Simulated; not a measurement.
# O6F2Rb6B2, a composed functional: a self-consistent calculation at fixed positions

Program: an electronic-structure code (development build), plane waves with its own PAW datasets. The cell is a known structure type with other elements put in, at an estimated volume, with no exact symmetry. It was generated, and needn't be a real material.

## Input

Lengths are in Å, energies in eV and positions fractional. Keys for the starting density, mixing and convergence are left out.

```yaml
crystal:
  lattice:
    - [3.86498571, 2.27146578, 5.81809708]
    - [-3.99433006, 2.31992923, 5.88586916]
    - [-0.02270186, -4.57587438, 5.84599123]
  atoms:
    - { symbol: O, position: [0.93321, 0.730456, 0.595376] }
    - { symbol: O, position: [0.553648, 0.917986, 0.76623] }
    - { symbol: O, position: [0.753869, 0.589749, 0.918572] }
    - { symbol: O, position: [0.051701, 0.254904, 0.436758] }
    - { symbol: O, position: [0.404372, 0.096284, 0.234197] }
    - { symbol: O, position: [0.245891, 0.441987, 0.080094] }
    - { symbol: F, position: [0.033317, 0.989198, 0.986047] }
    - { symbol: F, position: [0.489696, 0.509626, 0.494119] }
    - { symbol: Rb, position: [0.335123, 0.74779, 0.172422] }
    - { symbol: Rb, position: [0.176747, 0.315421, 0.737491] }
    - { symbol: Rb, position: [0.771632, 0.156851, 0.33631] }
    - { symbol: Rb, position: [0.678139, 0.250161, 0.802747] }
    - { symbol: Rb, position: [0.812621, 0.683912, 0.241315] }
    - { symbol: Rb, position: [0.252601, 0.834885, 0.666954] }
    - { symbol: B, position: [0.76696, 0.738408, 0.745911] }
    - { symbol: B, position: [0.258692, 0.240145, 0.235406] }
kpoints:
  mp_grid: { grid: [3, 3, 3], shift: [0.5, 0.0, 0.0] }
magnetization:
  spin_polarized: false
scf:
  occupations: { method: fermi_dirac }
  lower_state_search: "off"
hamiltonian:
  pseudopotentials: { kind: paw }
  xc:
    exchange: { pbe: { weight: 1.0, kappa: 0.795, mu: 0.2008 } }
    correlation: lda
basis:
  ecutwfc: 420
```

## Result

- Free energy: -25195.7053 eV per cell, -1574.7316 eV per atom (its zero depends on the PAW datasets)
- Energy extrapolated to zero smearing: -25195.5562 eV per cell
- Valence electrons: 110
- k-points at the start of the run: 14
- Spin: not polarised

Electrons near each atom are the smooth valence density's integral over a sphere (radii in Å: O 0.95, F 0.96, Rb 1.40, B 1.15). The spheres may overlap, only waves up to 11 Å⁻¹ are summed, and the values aren't ionic charges.

| Atom | Electrons |
|---|---|
| O 1 | 5.91 |
| O 2 | 5.61 |
| O 3 | 5.84 |
| O 4 | 5.59 |
| O 5 | 6.06 |
| O 6 | 5.67 |
| F 7 | 6.71 |
| F 8 | 6.71 |
| Rb 9 | 7.51 |
| Rb 10 | 7.49 |
| Rb 11 | 7.47 |
| Rb 12 | 7.48 |
| Rb 13 | 7.48 |
| Rb 14 | 7.49 |
| B 15 | 5.86 |
| B 16 | 5.69 |

Long-wave Fourier components of the smooth valence density, as its integral over the cell times exp(-iG·r), in electrons:

| h k l | d, Å | Re | Im |
|---|---|---|---|
| 0 1 0 | 6.422 | 0.34 | 1.66 |
| 0 0 1 | 6.395 | -0.50 | 1.96 |
| 1 0 0 | 6.299 | 0.83 | -2.43 |
| 1 1 1 | 5.849 | -1.87 | -0.66 |
| 1 1 0 | 5.414 | -2.00 | -3.29 |
| 0 1 1 | 5.405 | -0.49 | 3.63 |
| 1 0 1 | 5.362 | -3.55 | -0.47 |
| 0 1 -1 | 3.979 | 6.73 | 2.02 |
| 1 0 -1 | 3.937 | 4.58 | -2.55 |
| 1 -1 0 | 3.929 | 6.21 | -0.33 |
| 1 2 1 | 3.722 | 27.1 | -0.04 |
| 1 1 2 | 3.695 | 27.6 | 2.05 |
| 2 1 1 | 3.661 | 25.2 | -3.67 |
| 1 1 -1 | 3.373 | -3.21 | 0.52 |

This state isn't known to be the ground state.
